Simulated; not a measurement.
# Y4Pt2Ge6, PBE: a self-consistent calculation at fixed positions

Program: an electronic-structure code (development build), plane waves with its own PAW datasets. The cell is a known structure type with other elements put in, at an estimated volume. It was generated, and needn't be a real material.

## Input

Lengths are in Å, energies in eV and positions fractional. Keys for the starting density, mixing and convergence are left out.

```yaml
crystal:
  lattice:
    - [8.535284, 0.0, 0.0]
    - [-4.267642, 7.391776, 0.0]
    - [0.0, 0.0, 4.260371]
  atoms:
    - { symbol: "Y", position: [0.0, 0.0, 0.5] }
    - { symbol: "Y", position: [0.5, 0.5, 0.0] }
    - { symbol: "Y", position: [0.0, 0.5, 0.0] }
    - { symbol: "Y", position: [0.5, 0.0, 0.0] }
    - { symbol: Pt, position: [0.3333, 0.6667, 0.0] }
    - { symbol: Pt, position: [0.6666, 0.3333, 0.0] }
    - { symbol: Ge, position: [0.165, 0.33, 0.0] }
    - { symbol: Ge, position: [0.835, 0.165, 0.0] }
    - { symbol: Ge, position: [0.67, 0.835, 0.0] }
    - { symbol: Ge, position: [0.835, 0.67, 0.0] }
    - { symbol: Ge, position: [0.165, 0.835, 0.0] }
    - { symbol: Ge, position: [0.33, 0.165, 0.0] }
kpoints:
  mp_grid: { grid: [3, 3, 4], shift: [0.0, 0.0, 0.5] }
magnetization:
  spin_polarized: false
scf:
  occupations: { method: fermi_dirac }
  lower_state_search: "off"
hamiltonian:
  pseudopotentials: { kind: paw }
  xc: pbe
basis:
  ecutwfc: 420
```

## Result

- Free energy: -66201.8595 eV per cell, -5516.8216 eV per atom (its zero depends on the PAW datasets)
- Energy extrapolated to zero smearing: -66201.7643 eV per cell
- Valence electrons: 164
- k-points at the start of the run: 8
- Spin: not polarised

Electrons near each atom are the smooth valence density's integral over a sphere (radii in Å: Y 1.40, Pt 1.40, Ge 1.40). The spheres may overlap, only waves up to 11 Å⁻¹ are summed, and the values aren't ionic charges.

| Atom | Electrons |
|---|---|
| Y 1 | 8.74 |
| Y 2 | 9.80 |
| Y 3 | 9.80 |
| Y 4 | 9.80 |
| Pt 5 | 17.58 |
| Pt 6 | 17.58 |
| Ge 7 | 13.46 |
| Ge 8 | 13.46 |
| Ge 9 | 13.46 |
| Ge 10 | 13.46 |
| Ge 11 | 13.46 |
| Ge 12 | 13.46 |

Long-wave Fourier components of the smooth valence density, as the integral over the cell of the density times exp(-iG·r), in electrons:

| h k l | d, Å | Re | Im |
|---|---|---|---|
| 0 1 0 | 7.392 | -2.63 | 0.00 |
| 1 0 0 | 7.392 | -2.64 | -0.01 |
| 1 -1 0 | 7.392 | -2.64 | -0.01 |
| 1 1 0 | 4.268 | 5.06 | 0.01 |
| 1 -2 0 | 4.268 | 5.06 | 0.01 |
| 2 -1 0 | 4.268 | 5.06 | 0.02 |
| 0 0 1 | 4.260 | 111 | 0.00 |
| 0 2 0 | 3.696 | -19.6 | 0.00 |
| 2 0 0 | 3.696 | -19.5 | -0.01 |
| 2 -2 0 | 3.696 | -19.5 | -0.01 |
| 0 1 1 | 3.691 | -14.3 | 0.00 |
| 0 1 -1 | 3.691 | -14.3 | 0.00 |
| 1 0 1 | 3.691 | -14.3 | 0.00 |
| 1 0 -1 | 3.691 | -14.3 | 0.00 |

This state isn't known to be the ground state.
